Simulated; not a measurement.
# CuO2Ca2Br2, r2SCAN +U: a self-consistent calculation at fixed positions

Program: an electronic-structure code (development build), plane waves with its own PAW datasets. The cell is strained, with displaced atoms. It was generated, and needn't be a real material.

## Input

Lengths are in Å, energies in eV and positions fractional. Keys for the starting density, mixing and convergence are left out.

```yaml
crystal:
  lattice:
    - [0.10131, 3.976851, 0.065974]
    - [3.813882, 0.10131, -0.058527]
    - [2.087971, 1.892116, -8.917377]
  atoms:
    - { symbol: Cu, position: [0.010185, 0.01629, 0.99052], spin: 1.0 }
    - { symbol: O, position: [0.492076, 0.015313, 0.994053] }
    - { symbol: O, position: [0.999427, 0.502943, 0.001988] }
    - { symbol: Ca, position: [0.410746, 0.416708, 0.189046] }
    - { symbol: Ca, position: [0.582601, 0.587688, 0.821875] }
    - { symbol: Br, position: [0.18299, 0.156057, 0.669787] }
    - { symbol: Br, position: [0.826542, 0.838768, 0.336139] }
kpoints:
  mp_grid: { grid: [5, 5, 2], shift: [0.5, 0.0, 0.0] }
magnetization:
  spin_polarized: true
scf:
  occupations: { method: fermi_dirac }
hamiltonian:
  pseudopotentials: { kind: paw }
  xc: r2scan
  hubbard:
    projectors: all-electron-ortho-atomic
    sites: [{ species: Cu, l: d, u_eff: 1.75 }]
basis:
  ecutwfc: 500
```

## Result

- Free energy: -17006.6577 eV per cell, -2429.5225 eV per atom (its zero depends on the PAW datasets)
- Energy extrapolated to zero smearing: -17006.6473 eV per cell
- Valence electrons: 65
- k-points at the start of the run: 26
- Spin: collinear, with every site's spin moment under 0.01 μB

Electrons near each atom are the smooth valence density's integral over a sphere (radii in Å: Cu 1.40, O 0.95, Ca 1.40, Br 1.40). The spheres may overlap, only waves up to 11 Å⁻¹ are summed, and the values aren't ionic charges.

| Atom | Electrons |
|---|---|
| Cu 1 | 19.20 |
| O 2 | 5.69 |
| O 3 | 5.70 |
| Ca 4 | 8.37 |
| Ca 5 | 8.45 |
| Br 6 | 6.15 |
| Br 7 | 6.16 |

Eigenvalues of the Hubbard occupation matrices (spin up; spin down):

- Cu 1 3d: 0.76 0.98 1.00 1.00 1.00; 0.76 0.98 1.00 1.00 1.00

Long-wave Fourier components of the smooth valence density, as its integral over the cell times exp(-iG·r), in electrons:

| h k l | d, Å | Re | Im |
|---|---|---|---|
| 0 0 1 | 8.914 | 31.0 | 1.12 |
| 0 0 2 | 4.457 | 12.8 | 3.08 |
| 1 0 0 | 3.905 | 8.07 | -1.60 |
| 1 0 1 | 3.848 | 9.71 | -0.66 |
| 0 1 1 | 3.749 | 8.72 | -0.31 |
| 0 1 0 | 3.701 | 8.74 | -1.77 |
| 1 0 -1 | 3.355 | 9.42 | -1.66 |
| 0 1 2 | 3.253 | 10.6 | 0.29 |
| 1 0 2 | 3.251 | 10.6 | 0.45 |
| 0 1 -1 | 3.162 | 9.53 | -3.18 |
| 0 0 3 | 2.971 | 18.2 | 3.68 |
| 1 1 1 | 2.824 | 21.0 | -1.80 |
| 1 0 -2 | 2.699 | 25.8 | -1.37 |
| 1 1 0 | 2.693 | 7.71 | -1.97 |

This state isn't known to be the ground state.
